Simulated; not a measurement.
# Mg2Pb2Li4, PBE: a self-consistent calculation at fixed positions

Program: an electronic-structure code (development build), plane waves with its own PAW datasets. The cell is strained, with displaced atoms. It was generated, and needn't be a real material.

## Input

Lengths are in Å, energies in eV and positions fractional. Keys for the starting density, mixing and convergence are left out.

```yaml
crystal:
  lattice:
    - [-3.37523, 6.739349, 3.205961]
    - [3.37368, -0.035553, 3.275519]
    - [3.355206, 3.368202, -0.017079]
  atoms:
    - { symbol: Mg, position: [0.961132, 0.93637, 0.067686] }
    - { symbol: Mg, position: [0.486693, 0.51141, 0.993666] }
    - { symbol: Pb, position: [0.257021, 0.626967, 0.551006] }
    - { symbol: Pb, position: [0.733569, 0.218974, 0.571279] }
    - { symbol: Li, position: [0.167472, 0.383829, 0.307151] }
    - { symbol: Li, position: [0.569221, 0.847525, 0.263555] }
    - { symbol: Li, position: [0.360671, 0.123487, 0.749473] }
    - { symbol: Li, position: [0.87148, 0.629194, 0.784264] }
kpoints:
  mp_grid: { grid: [3, 5, 5], shift: [0.0, 0.5, 0.0] }
magnetization:
  spin_polarized: false
scf:
  occupations: { method: fermi_dirac }
  lower_state_search: "off"
hamiltonian:
  pseudopotentials: { kind: paw }
  xc: pbe
basis:
  ecutwfc: 420
```

## Result

- Free energy: -28479.4919 eV per cell, -3559.9365 eV per atom (its zero depends on the PAW datasets)
- Energy extrapolated to zero smearing: -28479.4615 eV per cell
- Valence electrons: 60
- k-points at the start of the run: 38
- Spin: not polarised

Electrons near each atom are the smooth valence density's integral over a sphere (radii in Å: Mg 1.40, Pb 1.40, Li 1.40). The spheres may overlap, only waves up to 11 Å⁻¹ are summed, and the values aren't ionic charges.

| Atom | Electrons |
|---|---|
| Mg 1 | 8.83 |
| Mg 2 | 8.94 |
| Pb 3 | 12.30 |
| Pb 4 | 12.16 |
| Li 5 | 3.09 |
| Li 6 | 2.98 |
| Li 7 | 2.99 |
| Li 8 | 2.76 |

Long-wave Fourier components of the smooth valence density, as the integral over the cell of the density times exp(-iG·r), in electrons:

| h k l | d, Å | Re | Im |
|---|---|---|---|
| 1 0 0 | 7.662 | -3.08 | 0.06 |
| 1 0 1 | 4.069 | -0.50 | -0.47 |
| 0 1 1 | 4.042 | 7.25 | 1.81 |
| 0 1 0 | 3.986 | -5.80 | 1.49 |
| 1 -1 0 | 3.886 | -0.02 | 7.70 |
| 0 0 1 | 3.857 | -2.97 | 4.23 |
| 2 0 0 | 3.831 | -4.10 | 4.67 |
| 1 1 1 | 3.831 | -2.23 | -0.86 |
| 2 0 1 | 3.377 | 23.9 | -2.98 |
| 1 -1 -1 | 3.365 | 22.0 | 0.26 |
| 1 1 0 | 3.266 | 19.6 | 11.8 |
| 2 -1 0 | 3.107 | 7.37 | -5.21 |
| 1 0 -1 | 3.042 | 1.06 | 4.88 |
| 2 1 1 | 3.027 | -2.43 | -0.99 |

This state isn't known to be the ground state.
